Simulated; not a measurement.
# Zn7S8, r2SCAN: a self-consistent calculation at fixed positions

Program: an electronic-structure code (development build), plane waves with its own PAW datasets. The cell is a crystal's, with a point defect. It was generated, and needn't be a real material.

## Input

Lengths are in Å, energies in eV and positions fractional. Keys for the starting density, mixing and convergence are left out.

```yaml
crystal:
  lattice:
    - [0.0, 5.35842432, 5.35842432]
    - [5.35842432, 0.0, 5.35842432]
    - [5.35842432, 5.35842432, 0.0]
  atoms:
    - { symbol: Zn, position: [0.0, 0.0, 0.5] }
    - { symbol: Zn, position: [0.0, 0.5, 0.0] }
    - { symbol: Zn, position: [0.0, 0.5, 0.5] }
    - { symbol: Zn, position: [0.5, 0.0, 0.0] }
    - { symbol: Zn, position: [0.5, 0.0, 0.5] }
    - { symbol: Zn, position: [0.5, 0.5, 0.0] }
    - { symbol: Zn, position: [0.5, 0.5, 0.5] }
    - { symbol: S, position: [0.125, 0.125, 0.125], spin: 0.5 }
    - { symbol: S, position: [0.125, 0.125, 0.625], spin: 0.5 }
    - { symbol: S, position: [0.125, 0.625, 0.125], spin: 0.5 }
    - { symbol: S, position: [0.125, 0.625, 0.625] }
    - { symbol: S, position: [0.625, 0.125, 0.125], spin: 0.5 }
    - { symbol: S, position: [0.625, 0.125, 0.625] }
    - { symbol: S, position: [0.625, 0.625, 0.125] }
    - { symbol: S, position: [0.625, 0.625, 0.625] }
kpoints:
  mp_grid: { grid: [3, 3, 3], shift: [0.0, 0.0, 0.0] }
magnetization:
  spin_polarized: true
scf:
  occupations: { method: fermi_dirac, width: 0.0155 }
hamiltonian:
  pseudopotentials: { kind: paw }
  xc: r2scan
basis:
  ecutwfc: 500
```

## Result

- Free energy: -30537.4921 eV per cell, -2035.8328 eV per atom (its zero depends on the PAW datasets)
- Energy extrapolated to zero smearing: -30537.4898 eV per cell
- Valence electrons: 132
- k-points at the start of the run: 4
- Spin: collinear
- Total spin moment of the cell: about 1.8 μB

Electrons near each atom are the smooth valence density's integral over a sphere (radii in Å: Zn 1.40, S 1.32). The spheres may overlap, only waves up to 11 Å⁻¹ are summed, and the values aren't ionic charges. The spin moments are the program's own, from other spheres that don't overlap.

| Atom | Electrons | Spin moment, μB |
|---|---|---|
| Zn 1 | 11.53 | 0.01 |
| Zn 2 | 11.53 | 0.01 |
| Zn 3 | 11.53 | 0.01 |
| Zn 4 | 11.53 | 0.01 |
| Zn 5 | 11.53 | 0.01 |
| Zn 6 | 11.53 | 0.01 |
| Zn 7 | 11.55 | 0.00 |
| S 8 | 5.30 | 0.28 |
| S 9 | 5.30 | 0.28 |
| S 10 | 5.30 | 0.28 |
| S 11 | 5.49 | 0.01 |
| S 12 | 5.30 | 0.28 |
| S 13 | 5.49 | 0.01 |
| S 14 | 5.49 | 0.01 |
| S 15 | 5.49 | 0.01 |

Long-wave Fourier components of the smooth valence density, as its integral over the cell times exp(-iG·r), in electrons:

| h k l | d, Å | Re | Im |
|---|---|---|---|
| 0 0 1 | 6.187 | -10.7 | -0.01 |
| 0 1 0 | 6.187 | -10.7 | -0.01 |
| 1 0 0 | 6.187 | -10.7 | -0.01 |
| 1 1 1 | 6.187 | -10.7 | 0.01 |
| 0 1 1 | 5.358 | -10.4 | 0.00 |
| 1 0 1 | 5.358 | -10.4 | 0.00 |
| 1 1 0 | 5.358 | -10.4 | 0.00 |
| 0 1 -1 | 3.789 | -9.31 | 0.00 |
| 1 0 -1 | 3.789 | -9.31 | 0.00 |
| 1 1 2 | 3.789 | -9.31 | 0.00 |
| 1 2 1 | 3.789 | -9.31 | 0.00 |
| 1 -1 0 | 3.789 | -9.31 | 0.00 |
| 2 1 1 | 3.789 | -9.31 | 0.00 |
| 1 1 -1 | 3.231 | -8.67 | -0.09 |

This state isn't known to be the ground state.
